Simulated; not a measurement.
# Rb, PBE: a self-consistent calculation at fixed positions

Program: an electronic-structure code (development build), plane waves with its own PAW datasets. The system is an isolated atom, molecule or cluster in a periodic box.

## Input

Lengths are in Å, energies in eV and positions fractional. Keys for the starting density, mixing and convergence are left out.

```yaml
crystal:
  lattice:
    - [7.52383, 0.0, 0.0]
    - [0.0, 9.329311, 0.0]
    - [0.0, 0.0, 7.016516]
  atoms:
    - { symbol: Rb, position: [0.647747, 0.405152, 0.69014] }
kpoints:
  mp_grid: { grid: [1, 1, 1], shift: [0.0, 0.0, 0.0] }
magnetization:
  spin_polarized: false
scf:
  occupations: { method: fermi_dirac }
  lower_state_search: "off"
hamiltonian:
  pseudopotentials: { kind: paw }
  xc: pbe
basis:
  ecutwfc: 420
```

## Result

- Free energy: -3267.0737 eV per cell, -3267.0737 eV per atom (its zero depends on the PAW datasets)
- Energy extrapolated to zero smearing: -3267.0044 eV per cell
- Valence electrons: 9
- k-points at the start of the run: 1
- Spin: not polarised

Electrons near each atom are the smooth valence density's integral over a sphere (radii in Å: Rb 1.40). The spheres may overlap, only waves up to 11 Å⁻¹ are summed, and the values aren't ionic charges.

| Atom | Electrons |
|---|---|
| Rb 1 | 7.41 |

Long-wave Fourier components of the smooth valence density, as its integral over the cell times exp(-iG·r), in electrons:

| h k l | d, Å | Re | Im |
|---|---|---|---|
| 0 1 0 | 9.329 | -6.59 | -4.47 |
| 1 0 0 | 7.524 | -4.46 | 5.96 |
| 0 0 1 | 7.016 | -2.66 | 6.74 |
| 1 1 0 | 5.857 | 6.48 | -2.24 |
| 1 -1 0 | 5.857 | 0.32 | -6.85 |
| 0 1 1 | 5.608 | 5.54 | -3.78 |
| 0 1 -1 | 5.608 | -1.46 | 6.55 |
| 1 0 1 | 5.131 | -3.37 | -5.47 |
| 1 0 -1 | 5.131 | 6.19 | 1.69 |
| 0 2 0 | 4.665 | 2.29 | 5.76 |
| 1 1 1 | 4.496 | -0.26 | 5.99 |
| 1 1 -1 | 4.496 | -3.90 | -4.55 |
| 1 -1 1 | 4.496 | 5.46 | 2.46 |
| 1 -1 -1 | 4.496 | -5.67 | 1.94 |

This state isn't known to be the ground state.
